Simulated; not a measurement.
# Co2C2O6, a composed functional: a self-consistent calculation at fixed positions

Program: an electronic-structure code (development build), plane waves with its own PAW datasets. The cell is a known structure type with other elements put in, at an estimated volume. It was generated, and needn't be a real material.

## Input

Lengths are in Å, energies in eV and positions fractional. Keys for the starting density, mixing and convergence are left out.

```yaml
crystal:
  lattice:
    - [4.40806762, 0.0, 0.0]
    - [-2.20403331, 3.81749889, 0.0]
    - [0.0, -2.54499597, 4.76043762]
  atoms:
    - { symbol: Co, position: [0.0, 0.0, 0.0] }
    - { symbol: Co, position: [0.5, 0.0, 0.5] }
    - { symbol: C, position: [0.25, 0.5, 0.75] }
    - { symbol: C, position: [0.75, 0.5, 0.25] }
    - { symbol: O, position: [0.5267, 0.5, 0.75] }
    - { symbol: O, position: [0.25, 0.7767, 0.75] }
    - { symbol: O, position: [0.9733, 0.2233, 0.75] }
    - { symbol: O, position: [0.4733, 0.5, 0.25] }
    - { symbol: O, position: [0.75, 0.2233, 0.25] }
    - { symbol: O, position: [0.0267, 0.7767, 0.25] }
kpoints:
  mp_grid: { grid: [5, 5, 4], shift: [0.0, 0.5, 0.0] }
magnetization:
  spin_polarized: false
scf:
  occupations: { method: fermi_dirac }
  lower_state_search: "off"
hamiltonian:
  pseudopotentials: { kind: paw }
  xc: { exchange: { pbe: 0.16, b88: 0.84 }, correlation: pbe }
basis:
  ecutwfc: 420
```

## Result

- Free energy: -14172.2148 eV per cell, -1417.2215 eV per atom (its zero depends on the PAW datasets)
- Energy extrapolated to zero smearing: -14172.0714 eV per cell
- Valence electrons: 78
- k-points at the start of the run: 33
- Spin: not polarised

Electrons near each atom are the smooth valence density's integral over a sphere (radii in Å: Co 1.39, C 1.06, O 0.95). The spheres may overlap, only waves up to 11 Å⁻¹ are summed, and the values aren't ionic charges.

| Atom | Electrons |
|---|---|
| Co 1 | 17.17 |
| Co 2 | 17.17 |
| C 3 | 6.87 |
| C 4 | 6.87 |
| O 5 | 6.12 |
| O 6 | 6.12 |
| O 7 | 6.12 |
| O 8 | 6.12 |
| O 9 | 6.12 |
| O 10 | 6.12 |

Long-wave Fourier components of the smooth valence density, as its integral over the cell times exp(-iG·r), in electrons:

| h k l | d, Å | Re | Im |
|---|---|---|---|
| 0 1 0 | 3.367 | 15.6 | 0.00 |
| 1 0 -1 | 3.367 | 15.6 | 0.00 |
| 1 -1 1 | 3.367 | 15.6 | 0.00 |
| 0 1 -2 | 2.608 | 32.0 | 0.00 |
| 1 0 1 | 2.608 | 32.0 | 0.00 |
| 1 -1 -1 | 2.608 | 32.0 | 0.00 |
| 0 0 2 | 2.380 | -3.43 | 0.00 |
| 1 -2 1 | 2.204 | 14.7 | 0.00 |
| 1 1 -1 | 2.204 | 14.7 | 0.00 |
| 2 -1 0 | 2.204 | 14.7 | 0.00 |
| 1 -2 2 | 2.000 | 14.0 | 0.00 |
| 1 1 -2 | 2.000 | -14.0 | 0.00 |
| 1 -2 0 | 2.000 | -14.0 | 0.00 |
| 2 -1 1 | 2.000 | -14.0 | 0.00 |

This state isn't known to be the ground state.
